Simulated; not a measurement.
# Ir2Cr2Sr, a composed functional: a self-consistent calculation at fixed positions

Program: an electronic-structure code (development build), plane waves with its own PAW datasets. The cell is a known structure type with other elements put in, at an estimated volume. It was generated, and needn't be a real material.

## Input

Lengths are in Å, energies in eV and positions fractional. Keys for the starting density, mixing and convergence are left out.

```yaml
crystal:
  lattice:
    - [4.190747, 0.0, 0.0]
    - [-2.095373, 3.629294, 0.0]
    - [0.0, 0.0, 6.981606]
  atoms:
    - { symbol: Ir, position: [0.3333, 0.6667, 0.6286] }
    - { symbol: Ir, position: [0.6667, 0.3333, 0.3714] }
    - { symbol: Cr, position: [0.3333, 0.6667, 0.2571] }
    - { symbol: Cr, position: [0.6667, 0.3333, 0.7429] }
    - { symbol: Sr, position: [0.0, 0.0, 0.0] }
kpoints:
  mp_grid: { grid: [5, 5, 3], shift: [0.0, 0.0, 0.5] }
magnetization:
  spin_polarized: false
scf:
  occupations: { method: fermi_dirac, width: 0.0274 }
  lower_state_search: "off"
hamiltonian:
  pseudopotentials: { kind: paw }
  xc: { exchange: r2scan, correlation: pbe }
basis:
  ecutwfc: 500
```

## Result

- Free energy: -34207.1488 eV per cell, -6841.4298 eV per atom (its zero depends on the PAW datasets)
- Energy extrapolated to zero smearing: -34207.1386 eV per cell
- Valence electrons: 72
- k-points at the start of the run: 24
- Spin: not polarised

Electrons near each atom are the smooth valence density's integral over a sphere (radii in Å: Ir 1.40, Cr 1.40, Sr 1.40). The spheres may overlap, only waves up to 11 Å⁻¹ are summed, and the values aren't ionic charges.

| Atom | Electrons |
|---|---|
| Ir 1 | 15.84 |
| Ir 2 | 15.84 |
| Cr 3 | 13.36 |
| Cr 4 | 13.36 |
| Sr 5 | 8.16 |

Long-wave Fourier components of the smooth valence density, as its integral over the cell times exp(-iG·r), in electrons:

| h k l | d, Å | Re | Im |
|---|---|---|---|
| 0 0 1 | 6.982 | -14.0 | 0.00 |
| 0 1 0 | 3.629 | -16.4 | 0.00 |
| 1 0 0 | 3.629 | -16.4 | 0.00 |
| 1 -1 0 | 3.629 | -16.4 | 0.00 |
| 0 0 2 | 3.491 | -16.2 | 0.00 |
| 0 1 1 | 3.220 | 16.2 | 0.00 |
| 0 1 -1 | 3.220 | 9.20 | 0.00 |
| 1 0 1 | 3.220 | 9.20 | 0.00 |
| 1 0 -1 | 3.220 | 16.2 | 0.00 |
| 1 -1 1 | 3.220 | 16.2 | 0.00 |
| 1 -1 -1 | 3.220 | 9.21 | 0.00 |
| 0 1 2 | 2.516 | 24.8 | 0.00 |
| 0 1 -2 | 2.516 | -0.32 | 0.00 |
| 1 0 2 | 2.516 | -0.32 | 0.00 |

This state isn't known to be the ground state.
